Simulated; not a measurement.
# Cl5Mn, r2SCAN: a self-consistent calculation at fixed positions

Program: an electronic-structure code (development build), plane waves with its own PAW datasets. The system is an isolated atom, molecule or cluster in a periodic box.

## Input

Lengths are in Å, energies in eV and positions fractional. Keys for the starting density, mixing and convergence are left out.

```yaml
crystal:
  lattice:
    - [14.977567, 0.0, 0.0]
    - [0.0, 13.87372, 0.0]
    - [0.0, 0.0, 14.759637]
  atoms:
    - { symbol: Cl, position: [0.506788351, 0.434286762, 0.365830793] }
    - { symbol: Cl, position: [0.360507799, 0.568049187, 0.468178612] }
    - { symbol: Cl, position: [0.45234697, 0.389191209, 0.577657139] }
    - { symbol: Cl, position: [0.639492201, 0.470142916, 0.538521733] }
    - { symbol: Cl, position: [0.500720003, 0.610808791, 0.634169207] }
    - { symbol: Mn, position: [0.499037766, 0.521589097, 0.501113981], spin: 4.5 }
kpoints:
  mp_grid: { grid: [1, 1, 1], shift: [0.0, 0.0, 0.0] }
magnetization:
  spin_polarized: true
scf:
  occupations: { method: fermi_dirac }
hamiltonian:
  pseudopotentials: { kind: paw }
  xc: r2scan
basis:
  ecutwfc: 500
```

## Result

- Free energy: -9325.1153 eV per cell, -1554.1859 eV per atom (its zero depends on the PAW datasets)
- Energy extrapolated to zero smearing: -9325.0460 eV per cell
- Valence electrons: 50
- k-points at the start of the run: 1
- Spin: collinear
- Total spin moment of the cell: about 3.9 μB

Electrons near each atom are the smooth valence density's integral over a sphere (radii in Å: Cl 1.28, Mn 1.40). The spheres may overlap, only waves up to 11 Å⁻¹ are summed, and the values aren't ionic charges. The spin moments are the program's own, from other spheres that don't overlap.

| Atom | Electrons | Spin moment, μB |
|---|---|---|
| Cl 1 | 6.07 | 0.14 |
| Cl 2 | 6.13 | 0.11 |
| Cl 3 | 6.08 | -0.11 |
| Cl 4 | 6.09 | 0.14 |
| Cl 5 | 6.07 | 0.14 |
| Mn 6 | 14.39 | 3.01 |

Long-wave Fourier components of the smooth valence density, as its integral over the cell times exp(-iG·r), in electrons:

| h k l | d, Å | Re | Im |
|---|---|---|---|
| 1 0 0 | 14.978 | -43.4 | -1.80 |
| 0 0 1 | 14.760 | -42.9 | 3.59 |
| 0 1 0 | 13.874 | -43.9 | 0.74 |
| 1 0 1 | 10.513 | 35.8 | -1.59 |
| 1 0 -1 | 10.513 | 38.1 | 4.94 |
| 1 1 0 | 10.178 | 40.0 | 0.57 |
| 1 -1 0 | 10.178 | 36.1 | 1.34 |
| 0 1 1 | 10.109 | 35.7 | -2.80 |
| 0 1 -1 | 10.109 | 40.5 | 1.44 |
| 1 1 1 | 8.379 | -30.7 | 0.41 |
| 1 1 -1 | 8.379 | -38.5 | -1.57 |
| 1 -1 1 | 8.379 | -32.2 | 1.46 |
| 1 -1 -1 | 8.379 | -29.3 | -3.90 |
| 2 0 0 | 7.489 | 29.1 | 3.15 |

This state isn't known to be the ground state.
